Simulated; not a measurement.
# Ru2TbSi2, r2SCAN: a self-consistent calculation at fixed positions

Program: an electronic-structure code (development build), plane waves with its own PAW datasets. The cell matches entry 1538172 of the Crystallography Open Database, at 0.981 times its volume per atom.

## Input

Lengths are in Å, energies in eV and positions fractional. Keys for the starting density, mixing and convergence are left out.

```yaml
crystal:
  lattice:
    - [0.0, 4.128924, 0.0]
    - [4.128924, 0.0, 0.0]
    - [2.064462, 2.064462, -4.755117]
  atoms:
    - { symbol: Ru, position: [0.75, 0.25, 0.5] }
    - { symbol: Ru, position: [0.25, 0.75, 0.5] }
    - { symbol: Tb, position: [0.0, 0.0, 0.0] }
    - { symbol: Si, position: [0.371, 0.371, 0.258] }
    - { symbol: Si, position: [0.629, 0.629, 0.742] }
kpoints:
  mp_grid: { grid: [5, 5, 4], shift: [0.0, 0.0, 0.5] }
magnetization:
  spin_polarized: false
scf:
  occupations: { method: fermi_dirac }
  lower_state_search: standard
hamiltonian:
  pseudopotentials: { kind: paw }
  xc: r2scan
basis:
  ecutwfc: 500
```

## Result

- Free energy: -23015.4716 eV per cell, -4603.0943 eV per atom (its zero depends on the PAW datasets)
- Energy extrapolated to zero smearing: -23015.3943 eV per cell
- Valence electrons: 59
- k-points at the start of the run: 30
- Spin: not polarised

Electrons near each atom are the smooth valence density's integral over a sphere (radii in Å: Ru 1.40, Tb 1.40, Si 1.40). The spheres may overlap, only waves up to 11 Å⁻¹ are summed, and the values aren't ionic charges.

| Atom | Electrons |
|---|---|
| Ru 1 | 15.56 |
| Ru 2 | 15.56 |
| Tb 3 | 16.78 |
| Si 4 | 4.08 |
| Si 5 | 4.08 |

Long-wave Fourier components of the smooth valence density, as its integral over the cell times exp(-iG·r), in electrons:

| h k l | d, Å | Re | Im |
|---|---|---|---|
| 0 0 1 | 4.755 | -11.2 | 0.00 |
| 0 1 0 | 3.787 | 11.0 | 0.00 |
| 0 1 1 | 3.787 | 11.0 | 0.00 |
| 1 0 0 | 3.787 | 11.0 | 0.00 |
| 1 0 1 | 3.787 | 11.0 | 0.00 |
| 1 1 1 | 2.920 | -5.56 | 0.00 |
| 1 -1 0 | 2.920 | -5.58 | 0.00 |
| 0 1 2 | 2.514 | 10.8 | 0.00 |
| 0 1 -1 | 2.514 | 10.8 | 0.00 |
| 1 0 2 | 2.514 | 10.8 | 0.00 |
| 1 0 -1 | 2.514 | 10.8 | 0.00 |
| 1 1 0 | 2.488 | 25.6 | 0.00 |
| 1 1 2 | 2.488 | 25.6 | 0.00 |
| 1 -1 1 | 2.488 | 25.6 | 0.00 |

This state isn't known to be the ground state.
